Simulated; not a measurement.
# K2NaAlF6, r2SCAN: a self-consistent calculation at fixed positions

Program: an electronic-structure code (development build), plane waves with its own PAW datasets. The cell is strained, with displaced atoms. It was generated, and needn't be a real material.

## Input

Lengths are in Å, energies in eV and positions fractional. Keys for the starting density, mixing and convergence are left out.

```yaml
crystal:
  lattice:
    - [0.008391, 4.005365, 3.999876]
    - [3.992125, 0.009308, 3.99896]
    - [3.989362, 4.001686, 0.01207]
  atoms:
    - { symbol: K, position: [0.217004, 0.259584, 0.312554] }
    - { symbol: K, position: [0.780178, 0.72504, 0.730172] }
    - { symbol: Na, position: [0.529592, 0.524472, 0.442197] }
    - { symbol: Al, position: [0.011942, 0.995898, 0.014181] }
    - { symbol: F, position: [0.802936, 0.235754, 0.220573] }
    - { symbol: F, position: [0.208876, 0.812532, 0.24052] }
    - { symbol: F, position: [0.222076, 0.755083, 0.813992] }
    - { symbol: F, position: [0.771697, 0.234059, 0.772682] }
    - { symbol: F, position: [0.23314, 0.213962, 0.78048] }
    - { symbol: F, position: [0.740928, 0.77266, 0.281958] }
kpoints:
  mp_grid: { grid: [4, 4, 4], shift: [0.0, 0.5, 0.5] }
magnetization:
  spin_polarized: false
scf:
  occupations: { method: fermi_dirac, width: 0.0572 }
  lower_state_search: "off"
hamiltonian:
  pseudopotentials: { kind: paw }
  xc: r2scan
basis:
  ecutwfc: 500
```

## Result

- Free energy: -9988.7794 eV per cell, -998.8779 eV per atom (its zero depends on the PAW datasets)
- Energy extrapolated to zero smearing: -9988.7794 eV per cell
- Valence electrons: 72
- k-points at the start of the run: 32
- Spin: not polarised

Electrons near each atom are the smooth valence density's integral over a sphere (radii in Å: K 1.40, Na 1.40, Al 1.40, F 0.96). The spheres may overlap, only waves up to 11 Å⁻¹ are summed, and the values aren't ionic charges.

| Atom | Electrons |
|---|---|
| K 1 | 7.87 |
| K 2 | 7.87 |
| Na 3 | 8.93 |
| Al 4 | 4.90 |
| F 5 | 6.83 |
| F 6 | 6.85 |
| F 7 | 6.80 |
| F 8 | 6.77 |
| F 9 | 6.82 |
| F 10 | 6.80 |

Long-wave Fourier components of the smooth valence density, as the integral over the cell of the density times exp(-iG·r), in electrons:

| h k l | d, Å | Re | Im |
|---|---|---|---|
| 1 1 1 | 4.622 | 0.50 | -0.98 |
| 1 0 0 | 4.609 | 2.43 | 1.30 |
| 0 1 0 | 4.608 | -1.52 | 0.75 |
| 0 0 1 | 4.604 | -4.39 | -2.77 |
| 1 0 1 | 3.999 | 8.51 | -1.30 |
| 1 1 0 | 3.993 | 7.95 | -6.40 |
| 0 1 1 | 3.986 | 9.09 | -0.79 |
| 2 1 1 | 2.830 | 5.73 | -3.73 |
| 1 2 1 | 2.825 | 5.65 | -2.34 |
| 1 1 2 | 2.825 | 4.88 | 2.17 |
| 1 -1 0 | 2.821 | 6.83 | -1.11 |
| 0 1 -1 | 2.821 | 5.24 | -1.50 |
| 1 0 -1 | 2.817 | 5.45 | -4.35 |
| 2 1 2 | 2.414 | -7.36 | -1.43 |

This state isn't known to be the ground state.
